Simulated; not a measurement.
# Zn2Te2N4H8, a composed functional: a self-consistent calculation at fixed positions

Program: an electronic-structure code (development build), plane waves with its own PAW datasets. The cell is strained, with displaced atoms. It was generated, and needn't be a real material.

## Input

Lengths are in Å, energies in eV and positions fractional. Keys for the starting density, mixing and convergence are left out.

```yaml
crystal:
  lattice:
    - [4.221935, 0.049483, -0.0841]
    - [0.080932, 6.830298, 0.032518]
    - [-1.277024, 0.02069, 7.153668]
  atoms:
    - { symbol: Zn, position: [0.761465, 0.955754, 0.549689] }
    - { symbol: Zn, position: [0.239776, 0.451608, 0.450476] }
    - { symbol: Te, position: [0.781077, 0.328952, 0.628014] }
    - { symbol: Te, position: [0.208898, 0.829953, 0.375422] }
    - { symbol: "N", position: [0.837705, 0.838778, 0.814268] }
    - { symbol: "N", position: [0.167545, 0.337221, 0.184056] }
    - { symbol: H, position: [0.811088, 0.694186, 0.80828] }
    - { symbol: H, position: [0.180775, 0.184591, 0.196965] }
    - { symbol: H, position: [0.054686, 0.869107, 0.877802] }
    - { symbol: H, position: [0.946192, 0.366361, 0.1193] }
    - { symbol: "N", position: [0.613247, 0.904377, 0.928148] }
    - { symbol: "N", position: [0.395383, 0.40593, 0.066818] }
    - { symbol: H, position: [0.593001, 0.036877, 0.913723] }
    - { symbol: H, position: [0.400649, 0.54371, 0.078543] }
    - { symbol: H, position: [0.750511, 0.886014, 0.057185] }
    - { symbol: H, position: [0.248005, 0.382954, 0.942996] }
kpoints:
  mp_grid: { grid: [4, 3, 3], shift: [0.0, 0.0, 0.5] }
magnetization:
  spin_polarized: false
scf:
  occupations: { method: fermi_dirac }
  lower_state_search: "off"
hamiltonian:
  pseudopotentials: { kind: paw }
  xc: { exchange: r2scan, correlation: pbesol }
basis:
  ecutwfc: 500
```

## Result

- Free energy: -22345.7124 eV per cell, -1396.6070 eV per atom (its zero depends on the PAW datasets)
- Energy extrapolated to zero smearing: -22345.7124 eV per cell
- Valence electrons: 84
- k-points at the start of the run: 19
- Spin: not polarised

Electrons near each atom are the smooth valence density's integral over a sphere (radii in Å: Zn 1.40, Te 1.40, N 1.02, H 0.66). The spheres may overlap, only waves up to 11 Å⁻¹ are summed, and the values aren't ionic charges.

| Atom | Electrons |
|---|---|
| Zn 1 | 11.40 |
| Zn 2 | 11.38 |
| Te 3 | 14.29 |
| Te 4 | 14.29 |
| N 5 | 5.64 |
| N 6 | 5.51 |
| H 7 | 1.01 |
| H 8 | 0.92 |
| H 9 | 1.07 |
| H 10 | 1.05 |
| N 11 | 5.64 |
| N 12 | 5.52 |
| H 13 | 1.21 |
| H 14 | 1.12 |
| H 15 | 1.00 |
| H 16 | 1.01 |

Long-wave Fourier components of the smooth valence density, as its integral over the cell times exp(-iG·r), in electrons:

| h k l | d, Å | Re | Im |
|---|---|---|---|
| 0 0 1 | 7.127 | -24.1 | 0.42 |
| 0 1 0 | 6.829 | 0.26 | -0.27 |
| 0 1 1 | 4.956 | 3.70 | 5.02 |
| 0 1 -1 | 4.905 | -4.23 | -4.84 |
| 1 0 0 | 4.141 | 5.11 | 0.27 |
| 1 0 -1 | 3.929 | 22.1 | 0.56 |
| 1 1 0 | 3.580 | 4.35 | 16.4 |
| 0 0 2 | 3.563 | 15.0 | 0.17 |
| 1 -1 0 | 3.502 | -3.05 | 15.0 |
| 1 1 -1 | 3.433 | -13.1 | -2.65 |
| 0 2 0 | 3.414 | 3.24 | 42.3 |
| 1 -1 -1 | 3.379 | 12.7 | -1.40 |
| 1 0 1 | 3.310 | -35.9 | -0.26 |
| 0 1 2 | 3.172 | -22.7 | 7.92 |

This state isn't known to be the ground state.
